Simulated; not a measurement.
# Rb4F4, PBE: a self-consistent calculation at fixed positions

Program: an electronic-structure code (development build), plane waves with its own PAW datasets. The cell is a known structure type with other elements put in, at an estimated volume. It was generated, and needn't be a real material.

## Input

Lengths are in Å, energies in eV and positions fractional. Keys for the starting density, mixing and convergence are left out.

```yaml
crystal:
  lattice:
    - [6.837407, 0.0, 0.0]
    - [0.0, 6.156578, 0.0]
    - [0.0, 0.0, 5.813785]
  atoms:
    - { symbol: Rb, position: [0.255, 0.0096, 0.25] }
    - { symbol: Rb, position: [0.745, 0.9904, 0.75] }
    - { symbol: Rb, position: [0.255, 0.4904, 0.75] }
    - { symbol: Rb, position: [0.745, 0.5096, 0.25] }
    - { symbol: F, position: [0.8593, 0.0628, 0.25] }
    - { symbol: F, position: [0.1407, 0.9372, 0.75] }
    - { symbol: F, position: [0.8593, 0.4372, 0.75] }
    - { symbol: F, position: [0.1407, 0.5628, 0.25] }
kpoints:
  mp_grid: { grid: [3, 3, 3], shift: [0.5, 0.0, 0.5] }
magnetization:
  spin_polarized: false
scf:
  occupations: { method: fermi_dirac }
  lower_state_search: "off"
hamiltonian:
  pseudopotentials: { kind: paw }
  xc: pbe
basis:
  ecutwfc: 420
```

## Result

- Free energy: -16310.9262 eV per cell, -2038.8658 eV per atom (its zero depends on the PAW datasets)
- Energy extrapolated to zero smearing: -16310.9262 eV per cell
- Valence electrons: 64
- k-points at the start of the run: 8
- Spin: not polarised

Electrons near each atom are the smooth valence density's integral over a sphere (radii in Å: Rb 1.40, F 0.96). The spheres may overlap, only waves up to 11 Å⁻¹ are summed, and the values aren't ionic charges.

| Atom | Electrons |
|---|---|
| Rb 1 | 7.44 |
| Rb 2 | 7.44 |
| Rb 3 | 7.44 |
| Rb 4 | 7.44 |
| F 5 | 6.64 |
| F 6 | 6.64 |
| F 7 | 6.64 |
| F 8 | 6.64 |

Long-wave Fourier components of the smooth valence density, as the integral over the cell of the density times exp(-iG·r), in electrons:

| h k l | d, Å | Re | Im |
|---|---|---|---|
| 1 0 0 | 6.837 | 17.0 | 0.00 |
| 1 1 0 | 4.575 | 6.40 | 0.00 |
| 1 -1 0 | 4.575 | -6.40 | 0.00 |
| 1 1 1 | 3.595 | -2.88 | 0.00 |
| 1 1 -1 | 3.595 | 2.88 | 0.00 |
| 1 -1 1 | 3.595 | -2.88 | 0.00 |
| 1 -1 -1 | 3.595 | 2.88 | 0.00 |
| 2 0 0 | 3.419 | -24.4 | 0.00 |
| 0 2 0 | 3.078 | 33.3 | 0.00 |
| 2 1 0 | 2.989 | 8.46 | 0.00 |
| 2 -1 0 | 2.989 | -8.46 | 0.00 |
| 0 0 2 | 2.907 | -38.1 | 0.00 |
| 1 2 0 | 2.807 | 8.82 | 0.00 |
| 1 -2 0 | 2.807 | 8.82 | 0.00 |

This state isn't known to be the ground state.
